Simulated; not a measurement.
# CsOs2In2, PBE +U with spin-orbit coupling: a self-consistent calculation at fixed positions

Program: an electronic-structure code (development build), plane waves with its own PAW datasets. The cell is a known structure type with other elements put in, at an estimated volume. It was generated, and needn't be a real material.

## Input

Lengths are in Å, energies in eV and positions fractional. Keys for the starting density, mixing and convergence are left out.

```yaml
crystal:
  lattice:
    - [0.0, 4.011939, 0.0]
    - [4.011939, 0.0, 0.0]
    - [2.005969, 2.005969, -7.306717]
  atoms:
    - { symbol: Cs, position: [0.0, 0.0, 0.0] }
    - { symbol: Os, position: [0.75, 0.25, 0.5] }
    - { symbol: Os, position: [0.25, 0.75, 0.5] }
    - { symbol: In, position: [0.37, 0.37, 0.26] }
    - { symbol: In, position: [0.63, 0.63, 0.74] }
kpoints:
  mp_grid: { grid: [5, 5, 3], shift: [0.0, 0.0, 0.0] }
magnetization:
  noncollinear: true
  spin_orbit: true
scf:
  occupations: { method: fermi_dirac }
hamiltonian:
  pseudopotentials: { kind: paw_fr }
  xc: pbe
  hubbard:
    projectors: all-electron-ortho-atomic
    sites: [{ species: Os, l: d, u_eff: 6.36 }]
basis:
  ecutwfc: 420
```

## Result

- Free energy: -39687.1559 eV per cell, -7937.4312 eV per atom (its zero depends on the PAW datasets)
- Energy extrapolated to zero smearing: -39687.1195 eV per cell
- Valence electrons: 67
- k-points at the start of the run: 24
- Spin: spinor wavefunctions, with every site's spin moment under 0.01 μB

Electrons near each atom are the smooth valence density's integral over a sphere (radii in Å: Cs 1.40, Os 1.40, In 1.40). The spheres may overlap, only waves up to 11 Å⁻¹ are summed, and the values aren't ionic charges.

| Atom | Electrons |
|---|---|
| Cs 1 | 6.77 |
| Os 2 | 14.90 |
| Os 3 | 14.90 |
| In 4 | 11.72 |
| In 5 | 11.72 |

Eigenvalues of the Hubbard occupation matrices (spin and orbital together):

- Os 2 5d: 0.18 0.18 0.77 0.77 0.84 0.84 0.91 0.91 0.93 0.93
- Os 3 5d: 0.18 0.18 0.77 0.77 0.84 0.84 0.91 0.91 0.93 0.93

Long-wave Fourier components of the smooth valence density, as its integral over the cell times exp(-iG·r), in electrons:

| h k l | d, Å | Re | Im |
|---|---|---|---|
| 0 0 1 | 7.307 | -23.2 | 0.00 |
| 0 1 0 | 3.869 | -8.03 | 0.00 |
| 0 1 1 | 3.869 | -8.03 | 0.00 |
| 1 0 0 | 3.869 | -8.03 | 0.00 |
| 1 0 1 | 3.869 | -8.03 | 0.00 |
| 0 0 2 | 3.653 | 8.27 | 0.00 |
| 0 1 2 | 3.097 | 15.0 | 0.00 |
| 0 1 -1 | 3.097 | 15.0 | 0.00 |
| 1 0 2 | 3.097 | 15.0 | 0.00 |
| 1 0 -1 | 3.097 | 15.0 | 0.00 |
| 1 1 1 | 2.837 | -0.28 | 0.00 |
| 1 -1 0 | 2.837 | -0.28 | 0.00 |
| 1 1 2 | 2.644 | 17.3 | 0.00 |
| 1 -1 1 | 2.644 | 17.3 | 0.00 |

A later search on this cell and these settings reached a lower state, so the state above isn't the ground state.
